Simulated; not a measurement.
# CdSbPd, PBE: a self-consistent calculation at fixed positions

Program: an electronic-structure code (development build), plane waves with its own PAW datasets. The cell is a known structure type with other elements put in, then strained and with its atoms displaced. It was generated, and needn't be a real material.

## Input

Lengths are in Å, energies in eV and positions fractional. Keys for the starting density, mixing and convergence are left out.

```yaml
crystal:
  lattice:
    - [0.06456, 2.961268, 3.0363]
    - [3.022648, -0.066768, 3.167628]
    - [2.979655, 3.049603, -0.023775]
  atoms:
    - { symbol: Cd, position: [0.500532, 0.499063, 0.512826] }
    - { symbol: Sb, position: [0.009266, 0.991021, 0.004732] }
    - { symbol: Pd, position: [0.251006, 0.251159, 0.249318] }
kpoints:
  mp_grid: { grid: [5, 5, 5], shift: [0.0, 0.5, 0.0] }
magnetization:
  spin_polarized: false
scf:
  occupations: { method: fermi_dirac }
  lower_state_search: "off"
hamiltonian:
  pseudopotentials: { kind: paw }
  xc: pbe
basis:
  ecutwfc: 420
```

## Result

- Free energy: -21712.0464 eV per cell, -7237.3488 eV per atom (its zero depends on the PAW datasets)
- Energy extrapolated to zero smearing: -21712.0328 eV per cell
- Valence electrons: 53
- k-points at the start of the run: 63
- Spin: not polarised

Electrons near each atom are the smooth valence density's integral over a sphere (radii in Å: Cd 1.40, Sb 1.40, Pd 1.40). The spheres may overlap, only waves up to 11 Å⁻¹ are summed, and the values aren't ionic charges.

| Atom | Electrons |
|---|---|
| Cd 1 | 19.03 |
| Sb 2 | 13.31 |
| Pd 3 | 17.75 |

Long-wave Fourier components of the smooth valence density, as its integral over the cell times exp(-iG·r), in electrons:

| h k l | d, Å | Re | Im |
|---|---|---|---|
| 0 1 0 | 3.598 | -4.94 | -12.7 |
| 0 0 1 | 3.532 | -4.71 | -12.2 |
| 1 1 1 | 3.500 | -4.64 | 13.8 |
| 1 0 0 | 3.401 | -4.87 | -13.3 |
| 1 1 0 | 3.109 | 10.9 | 0.18 |
| 1 0 1 | 3.036 | 10.6 | -1.90 |
| 0 1 1 | 2.967 | 10.5 | -0.73 |
| 0 1 -1 | 2.229 | 25.6 | 1.37 |
| 1 2 1 | 2.186 | 25.0 | -0.71 |
| 1 1 2 | 2.131 | 24.2 | -1.99 |
| 2 1 1 | 2.119 | 24.1 | -1.50 |
| 1 -1 0 | 2.113 | 24.0 | -0.81 |
| 1 0 -1 | 2.110 | 24.0 | 0.49 |
| 1 2 0 | 1.907 | -3.03 | 7.03 |

This state isn't known to be the ground state.
